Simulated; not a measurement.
# Bi2CaIB4, HSE06: a self-consistent calculation at fixed positions

Program: an electronic-structure code (development build), plane waves with its own PAW datasets. The cell is a known structure type with other elements put in, at an estimated volume. It was generated, and needn't be a real material.

## Input

Lengths are in Å, energies in eV and positions fractional. Keys for the starting density, mixing and convergence are left out.

```yaml
crystal:
  lattice:
    - [3.809456, 0.0, 0.0]
    - [0.0, 3.809456, 0.0]
    - [0.0, 0.0, 9.283134]
  atoms:
    - { symbol: Bi, position: [0.5, 0.5, 0.7392] }
    - { symbol: Bi, position: [0.5, 0.5, 0.2608] }
    - { symbol: Ca, position: [0.0, 0.0, 0.0] }
    - { symbol: I, position: [0.0, 0.0, 0.5] }
    - { symbol: B, position: [0.5, 0.0, 0.854] }
    - { symbol: B, position: [0.0, 0.5, 0.854] }
    - { symbol: B, position: [0.5, 0.0, 0.146] }
    - { symbol: B, position: [0.0, 0.5, 0.146] }
kpoints:
  mp_grid: { grid: [3, 3, 1], shift: [0, 0, 0] }
magnetization:
  spin_polarized: false
scf:
  occupations: { method: fermi_dirac }
hamiltonian:
  pseudopotentials: { kind: paw }
  xc: hse06
basis:
  ecutwfc: 420
```

## Result

The hybrid ran on the mesh above. Its free energy and density were then corrected to a 5×5×2 mesh, by adding the change that a PBE run showed between the two meshes.

- Free energy: -34744.1614 eV per cell, -4343.0202 eV per atom (its zero depends on the PAW datasets)
- Valence electrons: 69
- k-points at the start of the run: 3
- Spin: not polarised

Electrons near each atom are the smooth valence density's integral over a sphere (radii in Å: Bi 1.40, Ca 1.40, I 1.40, B 1.15). The spheres may overlap, only waves up to 11 Å⁻¹ are summed, and the values aren't ionic charges.

| Atom | Electrons |
|---|---|
| Bi 1 | 13.26 |
| Bi 2 | 13.26 |
| Ca 3 | 9.26 |
| I 4 | 15.16 |
| B 5 | 2.78 |
| B 6 | 2.78 |
| B 7 | 2.78 |
| B 8 | 2.78 |

Long-wave Fourier components of the smooth valence density, as its integral over the cell times exp(-iG·r), in electrons:

| h k l | d, Å | Re | Im |
|---|---|---|---|
| 0 0 1 | 9.283 | -1.88 | 0.00 |
| 0 0 2 | 4.642 | -3.05 | 0.00 |
| 0 1 0 | 3.809 | -0.56 | 0.00 |
| 1 0 0 | 3.809 | -0.56 | 0.00 |
| 0 1 1 | 3.524 | -3.81 | 0.00 |
| 0 1 -1 | 3.524 | -3.81 | 0.00 |
| 1 0 1 | 3.524 | -3.81 | 0.00 |
| 1 0 -1 | 3.524 | -3.81 | 0.00 |
| 0 0 3 | 3.094 | -6.47 | 0.00 |
| 0 1 2 | 2.945 | 30.8 | 0.00 |
| 0 1 -2 | 2.945 | 30.8 | 0.00 |
| 1 0 2 | 2.945 | 30.8 | 0.00 |
| 1 0 -2 | 2.945 | 30.8 | 0.00 |
| 1 1 0 | 2.694 | 23.7 | 0.00 |

This state isn't known to be the ground state.
